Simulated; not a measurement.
# Cu4Sr2S6, PBE: a self-consistent calculation at fixed positions

Program: an electronic-structure code (development build), plane waves with its own PAW datasets. The cell is a known structure type with other elements put in, at an estimated volume. It was generated, and needn't be a real material.

## Input

Lengths are in Å, energies in eV and positions fractional. Keys for the starting density, mixing and convergence are left out.

```yaml
crystal:
  lattice:
    - [12.198898, 0.0, 0.0]
    - [0.0, 4.459821, 0.0]
    - [0.0, 0.0, 3.765999]
  atoms:
    - { symbol: Cu, position: [0.072, 0.75, 0.72] }
    - { symbol: Cu, position: [0.428, 0.75, 0.72] }
    - { symbol: Cu, position: [0.572, 0.25, 0.28] }
    - { symbol: Cu, position: [0.928, 0.25, 0.28] }
    - { symbol: Sr, position: [0.25, 0.25, 0.245] }
    - { symbol: Sr, position: [0.75, 0.75, 0.755] }
    - { symbol: S, position: [0.064, 0.25, 0.753] }
    - { symbol: S, position: [0.436, 0.25, 0.753] }
    - { symbol: S, position: [0.564, 0.75, 0.247] }
    - { symbol: S, position: [0.936, 0.75, 0.247] }
    - { symbol: S, position: [0.25, 0.75, 0.387] }
    - { symbol: S, position: [0.75, 0.25, 0.613] }
kpoints:
  mp_grid: { grid: [2, 4, 5], shift: [0.0, 0.5, 0.0] }
magnetization:
  spin_polarized: false
scf:
  occupations: { method: fermi_dirac }
  lower_state_search: "off"
hamiltonian:
  pseudopotentials: { kind: paw }
  xc: pbe
basis:
  ecutwfc: 420
```

## Result

- Free energy: -39002.8498 eV per cell, -3250.2375 eV per atom (its zero depends on the PAW datasets)
- Energy extrapolated to zero smearing: -39002.6947 eV per cell
- Valence electrons: 132
- k-points at the start of the run: 12
- Spin: not polarised

Electrons near each atom are the smooth valence density's integral over a sphere (radii in Å: Cu 1.40, Sr 1.40, S 1.32). The spheres may overlap, only waves up to 11 Å⁻¹ are summed, and the values aren't ionic charges.

| Atom | Electrons |
|---|---|
| Cu 1 | 18.68 |
| Cu 2 | 18.68 |
| Cu 3 | 18.68 |
| Cu 4 | 18.68 |
| Sr 5 | 8.62 |
| Sr 6 | 8.62 |
| S 7 | 5.49 |
| S 8 | 5.49 |
| S 9 | 5.49 |
| S 10 | 5.49 |
| S 11 | 5.66 |
| S 12 | 5.66 |

Long-wave Fourier components of the smooth valence density, as its integral over the cell times exp(-iG·r), in electrons:

| h k l | d, Å | Re | Im |
|---|---|---|---|
| 2 0 0 | 6.099 | 31.3 | 0.00 |
| 1 1 0 | 4.189 | 17.6 | 0.00 |
| 1 -1 0 | 4.189 | -17.6 | 0.00 |
| 0 0 1 | 3.766 | -16.8 | 0.00 |
| 1 0 1 | 3.598 | 16.1 | 0.00 |
| 1 0 -1 | 3.598 | -16.1 | 0.00 |
| 2 0 1 | 3.204 | -2.53 | 0.00 |
| 2 0 -1 | 3.204 | -2.53 | 0.00 |
| 4 0 0 | 3.050 | 0.88 | 0.00 |
| 3 1 0 | 3.005 | 50.7 | 0.00 |
| 3 -1 0 | 3.005 | -50.7 | 0.00 |
| 0 1 1 | 2.877 | -51.7 | 0.00 |
| 0 1 -1 | 2.877 | 51.7 | 0.00 |
| 1 1 1 | 2.800 | -8.54 | 0.00 |

This state isn't known to be the ground state.
